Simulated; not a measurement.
# Sr2MoFeO6, a composed functional: a self-consistent calculation at fixed positions

Program: an electronic-structure code (development build), plane waves with its own PAW datasets. The cell is strained, with displaced atoms. It was generated, and needn't be a real material.

## Input

Lengths are in Å, energies in eV and positions fractional. Keys for the starting density, mixing and convergence are left out.

```yaml
crystal:
  lattice:
    - [0.066405, 5.652054, 0.038501]
    - [5.646695, 0.066405, 0.032988]
    - [2.833146, 2.831914, -3.89658]
  atoms:
    - { symbol: Sr, position: [0.72859, 0.221953, 0.523145] }
    - { symbol: Sr, position: [0.273307, 0.745336, 0.502724] }
    - { symbol: Mo, position: [0.484714, 0.483729, 0.001945] }
    - { symbol: Fe, position: [0.010431, 0.002256, 0.978105] }
    - { symbol: O, position: [0.222631, 0.223739, 0.54521] }
    - { symbol: O, position: [0.758862, 0.759696, 0.467961] }
    - { symbol: O, position: [0.232749, 0.236344, 0.033821] }
    - { symbol: O, position: [0.244658, 0.743104, 0.989735] }
    - { symbol: O, position: [0.751553, 0.771296, 0.98841] }
    - { symbol: O, position: [0.724848, 0.252533, 0.007337] }
kpoints:
  mp_grid: { grid: [4, 4, 5], shift: [0.5, 0.5, 0.5] }
magnetization:
  spin_polarized: false
scf:
  occupations: { method: fermi_dirac }
  lower_state_search: "off"
hamiltonian:
  pseudopotentials: { kind: paw }
  xc: { exchange: pbe, correlation: pbe }
basis:
  ecutwfc: 420
```

## Result

- Free energy: -19935.9692 eV per cell, -1993.5969 eV per atom (its zero depends on the PAW datasets)
- Energy extrapolated to zero smearing: -19935.9161 eV per cell
- Valence electrons: 86
- k-points at the start of the run: 40
- Spin: not polarised

Electrons near each atom are the smooth valence density's integral over a sphere (radii in Å: Sr 1.40, Mo 1.40, Fe 1.40, O 0.95). The spheres may overlap, only waves up to 11 Å⁻¹ are summed, and the values aren't ionic charges.

| Atom | Electrons |
|---|---|
| Sr 1 | 8.03 |
| Sr 2 | 8.03 |
| Mo 3 | 13.25 |
| Fe 4 | 16.90 |
| O 5 | 5.75 |
| O 6 | 5.66 |
| O 7 | 5.71 |
| O 8 | 5.70 |
| O 9 | 5.65 |
| O 10 | 5.72 |

Long-wave Fourier components of the smooth valence density, as the integral over the cell of the density times exp(-iG·r), in electrons:

| h k l | d, Å | Re | Im |
|---|---|---|---|
| 1 0 0 | 4.619 | 2.43 | -1.77 |
| 0 1 0 | 4.611 | 6.28 | -1.01 |
| 0 1 1 | 4.561 | 3.10 | 0.80 |
| 1 0 1 | 4.559 | 4.60 | 0.06 |
| 1 1 1 | 4.041 | 20.3 | 4.75 |
| 1 -1 0 | 3.948 | 20.6 | 0.59 |
| 0 0 1 | 3.932 | 20.4 | 2.43 |
| 1 1 0 | 2.844 | 17.9 | 1.16 |
| 2 0 1 | 2.825 | 17.8 | -0.79 |
| 0 2 1 | 2.823 | 17.8 | 4.88 |
| 1 1 2 | 2.793 | 17.6 | 4.63 |
| 1 -1 -1 | 2.788 | 17.7 | -2.05 |
| 1 -1 1 | 2.784 | 17.6 | -1.26 |
| 2 1 1 | 2.439 | 6.03 | -1.75 |

This state isn't known to be the ground state. Spin polarisation was switched off, and a magnetic state may lie much lower.
